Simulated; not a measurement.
# Re, a composed functional: a self-consistent calculation at fixed positions

Program: an electronic-structure code (development build), plane waves with its own PAW datasets. The system is an isolated atom, molecule or cluster in a periodic box.

## Input

Lengths are in Å, energies in eV and positions fractional. Keys for the starting density, mixing and convergence are left out.

```yaml
crystal:
  lattice:
    - [11.396995, 0.0, 0.0]
    - [0.0, 11.119851, 0.0]
    - [0.0, 0.0, 11.300085]
  atoms:
    - { symbol: Re, position: [0.5, 0.5, 0.5], spin: 5.0 }
kpoints:
  mp_grid: { grid: [1, 1, 1], shift: [0.0, 0.0, 0.0] }
magnetization:
  spin_polarized: true
scf:
  occupations: { method: fermi_dirac, width: 0.0614 }
hamiltonian:
  pseudopotentials: { kind: paw }
  xc: { exchange: { slater: 0.72, rpbe: 0.28 }, correlation: vwn5 }
basis:
  ecutwfc: 420
```

## Result

- Free energy: -10700.9998 eV per cell, -10700.9998 eV per atom (its zero depends on the PAW datasets)
- Energy extrapolated to zero smearing: -10700.9998 eV per cell
- Valence electrons: 15
- k-points at the start of the run: 1
- Spin: collinear
- Total spin moment of the cell: about 5.0 μB

Electrons near each atom are the smooth valence density's integral over a sphere (radii in Å: Re 1.40). The spheres may overlap, only waves up to 11 Å⁻¹ are summed, and the values aren't ionic charges. The spin moments are the program's own, from other spheres that don't overlap.

| Atom | Electrons | Spin moment, μB |
|---|---|---|
| Re 1 | 12.92 | 5.00 |

Long-wave Fourier components of the smooth valence density, as its integral over the cell times exp(-iG·r), in electrons:

| h k l | d, Å | Re | Im |
|---|---|---|---|
| 1 0 0 | 11.397 | -14.2 | 0.00 |
| 0 0 1 | 11.300 | -14.2 | 0.00 |
| 0 1 0 | 11.120 | -14.2 | 0.00 |
| 1 0 1 | 8.024 | 13.5 | 0.00 |
| 1 0 -1 | 8.024 | 13.5 | 0.00 |
| 1 1 0 | 7.959 | 13.5 | 0.00 |
| 1 -1 0 | 7.959 | 13.5 | 0.00 |
| 0 1 1 | 7.926 | 13.5 | 0.00 |
| 0 1 -1 | 7.926 | 13.5 | 0.00 |
| 1 1 1 | 6.507 | -12.9 | 0.00 |
| 1 1 -1 | 6.507 | -12.9 | 0.00 |
| 1 -1 1 | 6.507 | -12.9 | 0.00 |
| 1 -1 -1 | 6.507 | -12.9 | 0.00 |
| 2 0 0 | 5.699 | 12.3 | 0.00 |

This state isn't known to be the ground state.
